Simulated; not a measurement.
# Pb4O2F2Br2, a composed functional: a self-consistent calculation at fixed positions

Program: an electronic-structure code (development build), plane waves with its own PAW datasets. The cell is a known structure type with other elements put in, at an estimated volume, with no exact symmetry. It was generated, and needn't be a real material.

## Input

Lengths are in Å, energies in eV and positions fractional. Keys for the starting density, mixing and convergence are left out.

```yaml
crystal:
  lattice:
    - [-5.9207903, 0.0850086, -0.02831411]
    - [0.0850086, -5.82480453, -0.01782498]
    - [-0.01146824, 2.93194146, 6.4383354]
  atoms:
    - { symbol: Pb, position: [0.80279, 0.888961, 0.234771] }
    - { symbol: Pb, position: [0.180216, 0.336862, 0.284102] }
    - { symbol: Pb, position: [0.771535, 0.614802, 0.699992] }
    - { symbol: Pb, position: [0.238123, 0.093439, 0.707103] }
    - { symbol: O, position: [0.975073, 0.279045, 0.511888] }
    - { symbol: O, position: [0.006427, 0.769701, 0.492188] }
    - { symbol: F, position: [0.497709, 0.274382, 0.482011] }
    - { symbol: F, position: [0.476537, 0.741855, 0.540363] }
    - { symbol: Br, position: [0.767538, 0.244653, 0.97239] }
    - { symbol: Br, position: [0.222867, 0.710424, 0.032948] }
kpoints:
  mp_grid: { grid: [3, 4, 3], shift: [0.5, 0.0, 0.5] }
magnetization:
  spin_polarized: false
scf:
  occupations: { method: gaussian, width: 0.0112 }
  lower_state_search: "off"
hamiltonian:
  pseudopotentials: { kind: paw }
  xc:
    exchange: { pbe: { weight: 1.0, kappa: 0.605, mu: 0.2774 } }
    correlation: lda
basis:
  ecutwfc: 420
```

## Result

- Free energy: -56838.3577 eV per cell, -5683.8358 eV per atom (its zero depends on the PAW datasets)
- Energy extrapolated to zero smearing: -56838.3577 eV per cell
- Valence electrons: 96
- k-points at the start of the run: 19
- Spin: not polarised

Electrons near each atom are the smooth valence density's integral over a sphere (radii in Å: Pb 1.40, O 0.95, F 0.96, Br 1.40). The spheres may overlap, only waves up to 11 Å⁻¹ are summed, and the values aren't ionic charges.

| Atom | Electrons |
|---|---|
| Pb 1 | 11.81 |
| Pb 2 | 11.93 |
| Pb 3 | 11.89 |
| Pb 4 | 11.82 |
| O 5 | 5.67 |
| O 6 | 5.59 |
| F 7 | 6.68 |
| F 8 | 6.69 |
| Br 9 | 6.12 |
| Br 10 | 6.13 |

Long-wave Fourier components of the smooth valence density, as its integral over the cell times exp(-iG·r), in electrons:

| h k l | d, Å | Re | Im |
|---|---|---|---|
| 0 0 1 | 6.429 | -21.3 | 0.23 |
| 1 0 0 | 5.919 | 10.6 | 0.03 |
| 0 1 -1 | 5.317 | 5.55 | 3.42 |
| 0 1 0 | 5.292 | 0.77 | -1.20 |
| 1 0 -1 | 4.376 | 2.73 | 8.97 |
| 1 0 1 | 4.333 | 0.84 | -3.28 |
| 1 -1 0 | 4.006 | 14.9 | -1.78 |
| 1 -1 1 | 4.000 | 13.2 | 1.67 |
| 1 1 -1 | 3.912 | -16.3 | 4.47 |
| 1 1 0 | 3.887 | -13.3 | -3.02 |
| 0 1 -2 | 3.462 | -15.8 | 2.56 |
| 0 1 1 | 3.441 | -0.35 | 0.16 |
| 0 0 2 | 3.215 | -2.32 | -8.94 |
| 1 -1 -1 | 3.008 | -26.5 | 5.69 |

This state isn't known to be the ground state.
